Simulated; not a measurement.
# MoBr, r2SCAN: a self-consistent calculation at fixed positions

Program: an electronic-structure code (development build), plane waves with its own PAW datasets. The cell is a known structure type with other elements put in, then strained and with its atoms displaced. It was generated, and needn't be a real material.

## Input

Lengths are in Å, energies in eV and positions fractional. Keys for the starting density, mixing and convergence are left out.

```yaml
crystal:
  lattice:
    - [-0.032813, 2.956281, 2.978337]
    - [2.870568, -0.008018, 2.953542]
    - [2.883408, 2.944325, -0.020858]
  atoms:
    - { symbol: Mo, position: [0.004683, 0.985974, 0.022741] }
    - { symbol: Br, position: [0.478944, 0.511143, 0.509338] }
kpoints:
  mp_grid: { grid: [5, 5, 5], shift: [0.5, 0.5, 0.0] }
magnetization:
  spin_polarized: false
scf:
  occupations: { method: fermi_dirac, width: 0.0501 }
  lower_state_search: "off"
hamiltonian:
  pseudopotentials: { kind: paw }
  xc: r2scan
basis:
  ecutwfc: 500
```

## Result

- Free energy: -7756.5460 eV per cell, -3878.2730 eV per atom (its zero depends on the PAW datasets)
- Energy extrapolated to zero smearing: -7756.5169 eV per cell
- Valence electrons: 21
- k-points at the start of the run: 63
- Spin: not polarised

Electrons near each atom are the smooth valence density's integral over a sphere (radii in Å: Mo 1.40, Br 1.40). The spheres may overlap, only waves up to 11 Å⁻¹ are summed, and the values aren't ionic charges.

| Atom | Electrons |
|---|---|
| Mo 1 | 12.23 |
| Br 2 | 6.11 |

Long-wave Fourier components of the smooth valence density, as its integral over the cell times exp(-iG·r), in electrons:

| h k l | d, Å | Re | Im |
|---|---|---|---|
| 1 0 0 | 3.423 | 5.28 | -0.75 |
| 0 0 1 | 3.404 | 5.16 | -1.05 |
| 0 1 0 | 3.384 | 5.20 | 1.03 |
| 1 1 1 | 3.372 | 5.18 | -0.75 |
| 1 1 0 | 2.976 | 10.4 | 0.62 |
| 1 0 1 | 2.954 | 10.1 | -1.11 |
| 0 1 1 | 2.893 | 9.96 | -0.73 |
| 2 1 1 | 2.098 | 5.83 | -0.43 |
| 0 1 -1 | 2.095 | 5.72 | 1.11 |
| 1 0 -1 | 2.091 | 5.76 | 0.73 |
| 1 -1 0 | 2.074 | 5.67 | -0.38 |
| 1 1 2 | 2.060 | 5.51 | -1.12 |
| 1 2 1 | 2.058 | 5.61 | -0.04 |
| 2 1 0 | 1.798 | 3.27 | 0.02 |

This state isn't known to be the ground state.
